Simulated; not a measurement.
# SnHfMg, HSE06: a self-consistent calculation at fixed positions

Program: an electronic-structure code (development build), plane waves with its own PAW datasets. The cell is a known structure type with other elements put in, then strained and with its atoms displaced. It was generated, and needn't be a real material.

## Input

Lengths are in Å, energies in eV and positions fractional. Keys for the starting density, mixing and convergence are left out.

```yaml
crystal:
  lattice:
    - [0.004914, 3.222891, 3.227219]
    - [3.229966, 0.002028, 3.230105]
    - [3.232021, 3.227833, -2.8e-05]
  atoms:
    - { symbol: Sn, position: [0.02405, 0.037877, 0.945012] }
    - { symbol: Hf, position: [0.258319, 0.236439, 0.240386] }
    - { symbol: Mg, position: [0.526, 0.443027, 0.523529] }
kpoints:
  mp_grid: { grid: [3, 3, 3], shift: [0, 0, 0] }
magnetization:
  spin_polarized: false
scf:
  occupations: { method: fermi_dirac, width: 0.0579 }
hamiltonian:
  pseudopotentials: { kind: paw }
  xc: hse06
basis:
  ecutwfc: 420
```

## Result

The hybrid ran on the mesh above. Its free energy and density were then corrected to a 5×5×5 mesh, by adding the change that a PBE run showed between the two meshes.

- Free energy: -23672.2540 eV per cell, -7890.7513 eV per atom (its zero depends on the PAW datasets)
- Valence electrons: 50
- k-points at the start of the run: 14
- Spin: not polarised

Electrons near each atom are the smooth valence density's integral over a sphere (radii in Å: Sn 1.40, Hf 1.40, Mg 1.40). The spheres may overlap, only waves up to 11 Å⁻¹ are summed, and the values aren't ionic charges.

| Atom | Electrons |
|---|---|
| Sn 1 | 12.60 |
| Hf 2 | 24.14 |
| Mg 3 | 9.22 |

Long-wave Fourier components of the smooth valence density, as its integral over the cell times exp(-iG·r), in electrons:

| h k l | d, Å | Re | Im |
|---|---|---|---|
| 0 0 1 | 3.729 | 2.58 | -15.1 |
| 1 1 1 | 3.729 | 0.05 | 18.7 |
| 0 1 0 | 3.726 | 3.78 | -24.5 |
| 1 0 0 | 3.721 | 0.88 | -19.7 |
| 1 1 0 | 3.229 | -2.93 | -2.52 |
| 0 1 1 | 3.228 | -2.15 | -0.17 |
| 1 0 1 | 3.224 | -2.66 | -0.71 |
| 1 2 1 | 2.284 | 25.4 | 3.22 |
| 1 1 2 | 2.284 | 25.8 | 3.32 |
| 0 1 -1 | 2.283 | 24.5 | -0.04 |
| 1 0 -1 | 2.282 | 25.4 | -4.58 |
| 2 1 1 | 2.280 | 26.1 | -1.34 |
| 1 -1 0 | 2.279 | 25.4 | -4.48 |
| 1 2 2 | 1.948 | 2.25 | -12.5 |

This state isn't known to be the ground state.
